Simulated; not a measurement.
# Cu2MnSnS4, LDA: a self-consistent calculation at fixed positions

Program: an electronic-structure code (development build), plane waves with its own PAW datasets. The cell is a known structure type with other elements put in, at an estimated volume. It was generated, and needn't be a real material.

## Input

Lengths are in Å, energies in eV and positions fractional. Keys for the starting density, mixing and convergence are left out.

```yaml
crystal:
  lattice:
    - [0.0, 5.492868, 0.0]
    - [5.492868, 0.0, 0.0]
    - [2.746434, 2.746434, -5.483366]
  atoms:
    - { symbol: Cu, position: [0.0, 0.0, 0.0], spin: 1, spin_axis: [0.31735, 0.70558, -0.6336] }
    - { symbol: Cu, position: [0.75, 0.25, 0.5], spin: 1, spin_axis: [-0.44561, 0.09952, 0.88968] }
    - { symbol: Mn, position: [0.25, 0.75, 0.5], spin: 4.5, spin_axis: [0.31735, 0.70558, -0.6336] }
    - { symbol: Sn, position: [0.5, 0.5, 0.0] }
    - { symbol: S, position: [0.37161, 0.88441, 0.74358] }
    - { symbol: S, position: [0.11559, 0.11519, 0.25642] }
    - { symbol: S, position: [0.88481, 0.37201, 0.74358] }
    - { symbol: S, position: [0.62799, 0.62839, 0.25642] }
kpoints:
  mp_grid: { grid: [4, 4, 4], shift: [0.0, 0.0, 0.0] }
magnetization:
  noncollinear: true
  spin_orbit: false
scf:
  occupations: { method: cold, width: 0.0387 }
hamiltonian:
  pseudopotentials: { kind: paw }
  xc: lda
basis:
  ecutwfc: 420
```

## Result

- Free energy: -26312.8278 eV per cell, -3289.1035 eV per atom (its zero depends on the PAW datasets)
- Energy extrapolated to zero smearing: -26312.8278 eV per cell
- Valence electrons: 91
- k-points at the start of the run: 14
- Spin: spinor wavefunctions
- Total spin moment of the cell: about (1.6, 3.5, -3.1) μB

Electrons near each atom are the smooth valence density's integral over a sphere (radii in Å: Cu 1.40, Mn 1.40, Sn 1.40, S 1.32). The spheres may overlap, only waves up to 11 Å⁻¹ are summed, and the values aren't ionic charges. The spin moments are the program's own, under a smooth weight round each atom that overlaps its neighbours', so an atom can show some of a neighbour's spin and they needn't add up to the total.

| Atom | Electrons | Spin moment (x, y, z), μB |
|---|---|---|
| Cu 1 | 18.62 | 0.02, 0.05, -0.05 |
| Cu 2 | 18.62 | 0.03, 0.06, -0.05 |
| Mn 3 | 14.35 | 1.18, 2.66, -2.36 |
| Sn 4 | 12.39 | 0.01, 0.03, -0.03 |
| S 5 | 5.41 | 0.03, 0.07, -0.06 |
| S 6 | 5.41 | 0.03, 0.07, -0.06 |
| S 7 | 5.41 | 0.03, 0.07, -0.06 |
| S 8 | 5.41 | 0.03, 0.07, -0.06 |

Long-wave Fourier components of the smooth valence density, as its integral over the cell times exp(-iG·r), in electrons:

| h k l | d, Å | Re | Im |
|---|---|---|---|
| 0 0 1 | 5.483 | -2.44 | 0.00 |
| 0 1 0 | 4.911 | 6.56 | -4.24 |
| 0 1 1 | 4.911 | 6.56 | 4.24 |
| 1 0 0 | 4.911 | 6.56 | 4.24 |
| 1 0 1 | 4.911 | 6.56 | -4.24 |
| 1 1 1 | 3.884 | -2.09 | 0.00 |
| 1 -1 0 | 3.884 | -2.09 | 0.00 |
| 1 1 0 | 3.170 | 48.9 | -11.4 |
| 1 1 2 | 3.170 | 48.9 | 11.4 |
| 1 -1 1 | 3.170 | 48.9 | -11.4 |
| 1 -1 -1 | 3.170 | 48.9 | 11.4 |
| 0 1 2 | 3.043 | 6.23 | -4.25 |
| 0 1 -1 | 3.043 | 6.23 | 4.25 |
| 1 0 2 | 3.043 | 6.23 | 4.25 |

This state isn't known to be the ground state.
